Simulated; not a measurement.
# LuCd, r2SCAN: a self-consistent calculation at fixed positions

Program: an electronic-structure code (development build), plane waves with its own PAW datasets. The cell is a known structure type with other elements put in, then strained and with its atoms displaced. It was generated, and needn't be a real material.

## Input

Lengths are in Å, energies in eV and positions fractional. Keys for the starting density, mixing and convergence are left out.

```yaml
crystal:
  lattice:
    - [3.755845, -0.026125, 0.058131]
    - [-0.026125, 3.724804, -0.033808]
    - [0.058131, -0.033808, 3.886036]
  atoms:
    - { symbol: Lu, position: [0.014367, 0.99853, 0.983839] }
    - { symbol: Cd, position: [0.531165, 0.508715, 0.501563] }
kpoints:
  mp_grid: { grid: [5, 5, 5], shift: [0.0, 0.0, 0.0] }
magnetization:
  spin_polarized: false
scf:
  occupations: { method: fermi_dirac }
  lower_state_search: "off"
hamiltonian:
  pseudopotentials: { kind: paw }
  xc: r2scan
basis:
  ecutwfc: 500
```

## Result

- Free energy: -23012.3944 eV per cell, -11506.1972 eV per atom (its zero depends on the PAW datasets)
- Energy extrapolated to zero smearing: -23012.3665 eV per cell
- Valence electrons: 45
- k-points at the start of the run: 63
- Spin: not polarised

Electrons near each atom are the smooth valence density's integral over a sphere (radii in Å: Lu 1.40, Cd 1.40). The spheres may overlap, only waves up to 11 Å⁻¹ are summed, and the values aren't ionic charges.

| Atom | Electrons |
|---|---|
| Lu 1 | 22.68 |
| Cd 2 | 18.79 |

Long-wave Fourier components of the smooth valence density, as its integral over the cell times exp(-iG·r), in electrons:

| h k l | d, Å | Re | Im |
|---|---|---|---|
| 0 0 1 | 3.884 | 3.73 | 2.13 |
| 1 0 0 | 3.754 | 4.00 | 1.27 |
| 0 1 0 | 3.724 | 3.79 | 1.02 |
| 1 0 1 | 2.741 | 28.5 | -2.39 |
| 0 1 -1 | 2.712 | 28.5 | -2.04 |
| 0 1 1 | 2.665 | 28.1 | 0.96 |
| 1 -1 0 | 2.662 | 28.0 | -3.30 |
| 1 0 -1 | 2.660 | 27.6 | -5.29 |
| 1 1 0 | 2.626 | 27.4 | -4.29 |
| 1 -1 1 | 2.231 | 3.72 | 1.59 |
| 1 1 1 | 2.185 | 3.92 | 2.90 |
| 1 1 -1 | 2.167 | 3.64 | -0.08 |
| 1 -1 -1 | 2.162 | 3.39 | -1.41 |
| 0 0 2 | 1.942 | 20.9 | 2.30 |

This state isn't known to be the ground state.
